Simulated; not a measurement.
# Cu2ZnSnS4, PBE +U: a self-consistent calculation at fixed positions

Program: an electronic-structure code (development build), plane waves with its own PAW datasets. The cell is strained, with displaced atoms. It was generated, and needn't be a real material.

## Input

Lengths are in Å, energies in eV and positions fractional. Keys for the starting density, mixing and convergence are left out.

```yaml
crystal:
  lattice:
    - [0.160718, 5.581907, 0.114188]
    - [5.44205, 0.160718, -0.07175]
    - [2.87301, 2.757323, -5.467015]
  atoms:
    - { symbol: Cu, position: [0.972859, 0.94682, 0.066142], spin: 1, spin_axis: [-0.81359, -0.0261, -0.58085] }
    - { symbol: Cu, position: [0.76299, 0.156002, 0.524856], spin: 1, spin_axis: [-0.69251, 0.60771, 0.38874] }
    - { symbol: Zn, position: [0.256875, 0.739946, 0.511327] }
    - { symbol: Sn, position: [0.511579, 0.470009, 0.004369] }
    - { symbol: S, position: [0.352517, 0.880734, 0.733336] }
    - { symbol: S, position: [0.101262, 0.105675, 0.261852] }
    - { symbol: S, position: [0.897178, 0.334177, 0.737242] }
    - { symbol: S, position: [0.625554, 0.623589, 0.247908] }
kpoints:
  mp_grid: { grid: [4, 4, 4], shift: [0.5, 0.5, 0.0] }
magnetization:
  noncollinear: true
  spin_orbit: false
scf:
  occupations: { method: fermi_dirac, width: 0.0794 }
hamiltonian:
  pseudopotentials: { kind: paw }
  xc: pbe
  hubbard:
    projectors: all-electron-ortho-atomic
    sites: [{ species: Cu, l: d, u_eff: 6.93 }]
basis:
  ecutwfc: 420
```

## Result

- Free energy: -26203.7570 eV per cell, -3275.4696 eV per atom (its zero depends on the PAW datasets)
- Energy extrapolated to zero smearing: -26203.7569 eV per cell
- Valence electrons: 88
- k-points at the start of the run: 64
- Spin: spinor wavefunctions, with every site's spin moment under 0.01 μB

Electrons near each atom are the smooth valence density's integral over a sphere (radii in Å: Cu 1.40, Zn 1.40, Sn 1.40, S 1.32). The spheres may overlap, only waves up to 11 Å⁻¹ are summed, and the values aren't ionic charges.

| Atom | Electrons |
|---|---|
| Cu 1 | 18.72 |
| Cu 2 | 18.73 |
| Zn 3 | 11.43 |
| Sn 4 | 12.17 |
| S 5 | 5.41 |
| S 6 | 5.55 |
| S 7 | 5.31 |
| S 8 | 5.40 |

Eigenvalues of the Hubbard occupation matrices (spin and orbital together):

- Cu 1 3d: 0.98 0.98 0.98 0.98 0.99 0.99 0.99 0.99 0.99 0.99
- Cu 2 3d: 0.98 0.98 0.98 0.98 0.99 0.99 0.99 0.99 0.99 0.99

Long-wave Fourier components of the smooth valence density, as its integral over the cell times exp(-iG·r), in electrons:

| h k l | d, Å | Re | Im |
|---|---|---|---|
| 0 0 1 | 5.483 | -1.50 | -3.90 |
| 1 0 0 | 5.054 | 8.17 | 10.2 |
| 0 1 1 | 4.924 | -0.28 | 3.02 |
| 1 0 1 | 4.884 | 3.91 | -8.62 |
| 0 1 0 | 4.815 | 15.5 | -0.81 |
| 1 1 1 | 4.010 | 1.06 | -2.09 |
| 1 -1 0 | 3.780 | 3.41 | 6.68 |
| 1 1 0 | 3.252 | 45.2 | 4.00 |
| 1 1 2 | 3.222 | 44.0 | 9.12 |
| 1 -1 -1 | 3.185 | 45.4 | 5.37 |
| 1 0 -1 | 3.118 | 3.94 | 2.31 |
| 0 1 2 | 3.073 | 9.23 | -13.5 |
| 1 -1 1 | 3.044 | 38.2 | -33.2 |
| 1 0 2 | 2.998 | 7.00 | -2.09 |

This state isn't known to be the ground state.
